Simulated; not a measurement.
# Pd2Eu, PBE +U: a self-consistent calculation at fixed positions

Program: an electronic-structure code (development build), plane waves with its own PAW datasets. The cell matches entry 1542018 of the Crystallography Open Database, at 0.968 times its volume per atom.

## Input

Lengths are in Å, energies in eV and positions fractional. Keys for the starting density, mixing and convergence are left out.

```yaml
crystal:
  lattice:
    - [-2.06764025, 2.06764025, 4.8177353]
    - [2.06764025, -2.06764025, 4.8177353]
    - [2.06764025, 2.06764025, -4.8177353]
  atoms:
    - { symbol: Pd, position: [0.75, 0.25, 0.5] }
    - { symbol: Pd, position: [0.25, 0.75, 0.5] }
    - { symbol: Eu, position: [0.0, 0.0, 0.0] }
kpoints:
  mp_grid: { grid: [5, 5, 6], shift: [0.0, 0.0, 0.0] }
magnetization:
  spin_polarized: true
scf:
  occupations: { method: tetrahedron }
hamiltonian:
  pseudopotentials: { kind: paw }
  xc: pbe
  hubbard:
    projectors: all-electron-ortho-atomic
    sites:
      - { species: Eu, l: f, u: 5.3, j: 0.41 }
      - { species: Pd, l: d, u: 4.5, j: 0.77 }
basis:
  ecutwfc: 420
```

## Result

- Free energy: -22711.2295 eV per cell, -7570.4098 eV per atom (its zero depends on the PAW datasets)
- Valence electrons: 53
- k-points at the start of the run: 48
- Spin: collinear
- Total spin moment of the cell: about 7.1 μB

Electrons near each atom are the smooth valence density's integral over a sphere (radii in Å: Pd 1.40, Eu 1.40). The spheres may overlap, only waves up to 11 Å⁻¹ are summed, and the values aren't ionic charges. The spin moments are the program's own, from other spheres that don't overlap.

| Atom | Electrons | Spin moment, μB |
|---|---|---|
| Pd 1 | 17.20 | -0.02 |
| Pd 2 | 17.20 | -0.02 |
| Eu 3 | 14.79 | 6.93 |

Long-wave Fourier components of the smooth valence density, as its integral over the cell times exp(-iG·r), in electrons:

| h k l | d, Å | Re | Im |
|---|---|---|---|
| 1 1 -1 | 4.818 | -17.3 | 0.00 |
| 0 1 0 | 3.800 | 11.6 | 0.00 |
| 0 1 -1 | 3.800 | 11.6 | 0.00 |
| 1 0 0 | 3.800 | 11.6 | 0.00 |
| 1 0 -1 | 3.800 | 11.6 | 0.00 |
| 0 0 1 | 2.924 | -13.3 | 0.00 |
| 1 -1 0 | 2.924 | -13.3 | 0.00 |
| 1 2 -2 | 2.537 | 8.36 | 0.00 |
| 1 2 -1 | 2.537 | 8.36 | 0.00 |
| 2 1 -2 | 2.537 | 8.36 | 0.00 |
| 2 1 -1 | 2.537 | 8.36 | 0.00 |
| 0 2 -1 | 2.500 | 28.0 | 0.00 |
| 1 1 0 | 2.500 | 28.0 | 0.00 |
| 1 1 -2 | 2.500 | 28.0 | 0.00 |

This state isn't known to be the ground state.
